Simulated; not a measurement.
# Te2Dy6Fe, revPBE: a self-consistent calculation at fixed positions

Program: an electronic-structure code (development build), plane waves with its own PAW datasets. The cell is strained, with displaced atoms. It was generated, and needn't be a real material.

## Input

Lengths are in Å, energies in eV and positions fractional. Keys for the starting density, mixing and convergence are left out.

```yaml
crystal:
  lattice:
    - [8.592655, 0.119511, 0.099456]
    - [-4.192828, 7.265421, -0.117148]
    - [0.048432, -0.037911, 4.126024]
  atoms:
    - { symbol: Te, position: [0.333834, 0.700892, 0.036903] }
    - { symbol: Te, position: [0.678899, 0.373183, 0.013923] }
    - { symbol: Dy, position: [0.622482, 0.014096, 0.406605] }
    - { symbol: Dy, position: [0.360884, 0.386168, 0.464306] }
    - { symbol: Dy, position: [0.02023, 0.6344, 0.535054] }
    - { symbol: Fe, position: [0.992862, 0.991125, 0.486926] }
    - { symbol: Dy, position: [0.215748, 0.011016, 0.980988] }
    - { symbol: Dy, position: [0.736105, 0.746524, 0.99366] }
    - { symbol: Dy, position: [0.008258, 0.262982, 0.998921] }
kpoints:
  mp_grid: { grid: [3, 3, 5], shift: [0.0, 0.0, 0.0] }
magnetization:
  spin_polarized: false
scf:
  occupations: { method: fermi_dirac }
  lower_state_search: "off"
hamiltonian:
  pseudopotentials: { kind: paw }
  xc: revpbe
basis:
  ecutwfc: 420
```

## Result

- Free energy: -82120.4875 eV per cell, -9124.4986 eV per atom (its zero depends on the PAW datasets)
- Energy extrapolated to zero smearing: -82118.2061 eV per cell
- Valence electrons: 168
- k-points at the start of the run: 23
- Spin: not polarised

Electrons near each atom are the smooth valence density's integral over a sphere (radii in Å: Te 1.40, Dy 1.40, Fe 1.40). The spheres may overlap, only waves up to 11 Å⁻¹ are summed, and the values aren't ionic charges.

| Atom | Electrons |
|---|---|
| Te 1 | 14.23 |
| Te 2 | 14.19 |
| Dy 3 | 17.88 |
| Dy 4 | 17.88 |
| Dy 5 | 17.90 |
| Fe 6 | 15.50 |
| Dy 7 | 17.98 |
| Dy 8 | 17.94 |
| Dy 9 | 17.92 |

Long-wave Fourier components of the smooth valence density, as the integral over the cell of the density times exp(-iG·r), in electrons:

| h k l | d, Å | Re | Im |
|---|---|---|---|
| 1 0 0 | 7.502 | 15.5 | -2.99 |
| 0 1 0 | 7.322 | 9.26 | 3.14 |
| 1 -1 0 | 7.318 | 13.4 | 1.24 |
| 1 1 0 | 4.296 | 2.28 | 2.47 |
| 2 -1 0 | 4.294 | 2.79 | -9.86 |
| 1 -2 0 | 4.193 | 0.19 | 9.59 |
| 0 0 1 | 4.125 | 13.1 | -10.9 |
| 2 0 0 | 3.751 | -0.95 | -11.9 |
| 0 2 0 | 3.661 | 3.48 | 3.27 |
| 2 -2 0 | 3.659 | 9.51 | -6.20 |
| 1 -1 1 | 3.640 | 10.4 | 1.54 |
| 1 0 1 | 3.631 | 0.29 | 15.8 |
| 0 1 -1 | 3.623 | 0.84 | 5.95 |
| 1 0 -1 | 3.598 | -6.27 | -7.98 |

This state isn't known to be the ground state. Spin polarisation was switched off, and a magnetic state may lie much lower.
